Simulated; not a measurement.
# Y2O4Cu2, r2SCAN: a self-consistent calculation at fixed positions

Program: an electronic-structure code (development build), plane waves with its own PAW datasets. The cell matches entry 1531596 of the Crystallography Open Database, at 0.963 times its volume per atom.

## Input

Lengths are in Å, energies in eV and positions fractional. Keys for the starting density, mixing and convergence are left out.

```yaml
crystal:
  lattice:
    - [3.49438853, 0.0, 0.0]
    - [-1.74719426, 3.02622519, 0.0]
    - [0.0, 0.0, 11.26021205]
  atoms:
    - { symbol: "Y", position: [0.0, 0.0, 0.0] }
    - { symbol: "Y", position: [0.0, 0.0, 0.5] }
    - { symbol: O, position: [0.3333, 0.6667, 0.0905] }
    - { symbol: O, position: [0.6666, 0.3333, 0.5905] }
    - { symbol: O, position: [0.3333, 0.6667, 0.4095] }
    - { symbol: O, position: [0.6667, 0.3334, 0.9095] }
    - { symbol: Cu, position: [0.3333, 0.6667, 0.25] }
    - { symbol: Cu, position: [0.6666, 0.3333, 0.75] }
kpoints:
  mp_grid: { grid: [6, 6, 2], shift: [0.0, 0.0, 0.0] }
magnetization:
  spin_polarized: true
scf:
  occupations: { method: fermi_dirac, width: 0.0129 }
hamiltonian:
  pseudopotentials: { kind: paw }
  xc: r2scan
basis:
  ecutwfc: 500
```

## Result

- Free energy: -23266.6005 eV per cell, -2908.3251 eV per atom (its zero depends on the PAW datasets)
- Energy extrapolated to zero smearing: -23266.6005 eV per cell
- Valence electrons: 84
- k-points at the start of the run: 40
- Spin: collinear, with every site's spin moment under 0.01 μB

Electrons near each atom are the smooth valence density's integral over a sphere (radii in Å: Y 1.40, O 0.95, Cu 1.40). The spheres may overlap, only waves up to 11 Å⁻¹ are summed, and the values aren't ionic charges.

| Atom | Electrons |
|---|---|
| Y 1 | 9.07 |
| Y 2 | 9.07 |
| O 3 | 5.82 |
| O 4 | 5.82 |
| O 5 | 5.82 |
| O 6 | 5.82 |
| Cu 7 | 19.14 |
| Cu 8 | 19.14 |

Long-wave Fourier components of the smooth valence density, as its integral over the cell times exp(-iG·r), in electrons:

| h k l | d, Å | Re | Im |
|---|---|---|---|
| 0 0 2 | 5.630 | -8.41 | 0.00 |
| 1 0 0 | 3.026 | -13.2 | -0.01 |
| 1 -1 0 | 3.026 | -13.2 | -0.01 |
| 0 1 0 | 3.026 | -13.2 | 0.00 |
| 1 0 1 | 2.922 | -33.2 | -0.01 |
| 1 0 -1 | 2.922 | 33.2 | 0.01 |
| 1 -1 1 | 2.922 | 33.2 | 0.01 |
| 1 -1 -1 | 2.922 | -33.2 | -0.01 |
| 0 1 1 | 2.922 | 33.2 | 0.00 |
| 0 1 -1 | 2.922 | -33.2 | 0.00 |
| 0 0 4 | 2.815 | 27.1 | 0.00 |
| 1 0 2 | 2.666 | 19.4 | 0.01 |
| 1 0 -2 | 2.666 | 19.4 | 0.00 |
| 1 -1 2 | 2.666 | 19.4 | 0.00 |

This state isn't known to be the ground state.
